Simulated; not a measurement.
# Ir3Pd3Hg3, PBE: a self-consistent calculation at fixed positions

Program: an electronic-structure code (development build), plane waves with its own PAW datasets. The cell is a known structure type with other elements put in, then strained and with its atoms displaced. It was generated, and needn't be a real material.

## Input

Lengths are in Å, energies in eV and positions fractional. Keys for the starting density, mixing and convergence are left out.

```yaml
crystal:
  lattice:
    - [7.240591, -0.009144, -0.008565]
    - [-3.628214, 6.21465, -0.010001]
    - [-0.004226, -0.008138, 3.544055]
  atoms:
    - { symbol: Ir, position: [0.591919, 0.004464, 0.492135] }
    - { symbol: Ir, position: [0.427905, 0.458447, 0.541511] }
    - { symbol: Ir, position: [0.98413, 0.577774, 0.462376] }
    - { symbol: Pd, position: [0.047791, 0.039347, 0.559297] }
    - { symbol: Hg, position: [0.242063, 0.006704, 0.02873] }
    - { symbol: Hg, position: [0.76579, 0.75882, 0.00982] }
    - { symbol: Hg, position: [0.997329, 0.256265, 0.978797] }
    - { symbol: Pd, position: [0.349538, 0.731751, 0.013888] }
    - { symbol: Pd, position: [0.696374, 0.364342, 0.010697] }
kpoints:
  mp_grid: { grid: [3, 3, 5], shift: [0.5, 0.5, 0.5] }
magnetization:
  spin_polarized: false
scf:
  occupations: { method: fermi_dirac, width: 0.0166 }
  lower_state_search: "off"
hamiltonian:
  pseudopotentials: { kind: paw }
  xc: pbe
basis:
  ecutwfc: 420
```

## Result

- Free energy: -98156.0153 eV per cell, -10906.2239 eV per atom (its zero depends on the PAW datasets)
- Energy extrapolated to zero smearing: -98156.0098 eV per cell
- Valence electrons: 165
- k-points at the start of the run: 23
- Spin: not polarised

Electrons near each atom are the smooth valence density's integral over a sphere (radii in Å: Ir 1.40, Pd 1.40, Hg 1.40). The spheres may overlap, only waves up to 11 Å⁻¹ are summed, and the values aren't ionic charges.

| Atom | Electrons |
|---|---|
| Ir 1 | 15.69 |
| Ir 2 | 15.56 |
| Ir 3 | 15.74 |
| Pd 4 | 18.00 |
| Hg 5 | 19.04 |
| Hg 6 | 18.74 |
| Hg 7 | 18.85 |
| Pd 8 | 17.44 |
| Pd 9 | 17.42 |

Long-wave Fourier components of the smooth valence density, as its integral over the cell times exp(-iG·r), in electrons:

| h k l | d, Å | Re | Im |
|---|---|---|---|
| 1 -1 0 | 6.262 | 4.11 | -2.39 |
| 1 0 0 | 6.248 | 9.92 | 0.69 |
| 0 1 0 | 6.210 | 8.49 | 1.89 |
| 2 -1 0 | 3.620 | 11.9 | -2.78 |
| 1 -2 0 | 3.598 | 7.54 | 0.95 |
| 1 1 0 | 3.590 | 9.14 | -25.9 |
| 0 0 1 | 3.544 | 22.0 | 0.95 |
| 2 -2 0 | 3.131 | 12.5 | -3.66 |
| 2 0 0 | 3.124 | 4.86 | -0.45 |
| 0 2 0 | 3.105 | 9.47 | 0.86 |
| 1 0 -1 | 3.088 | -0.69 | 0.78 |
| 1 -1 1 | 3.085 | -10.6 | 5.59 |
| 0 1 -1 | 3.084 | -4.73 | 1.74 |
| 1 -1 -1 | 3.084 | 0.14 | -13.3 |

This state isn't known to be the ground state.
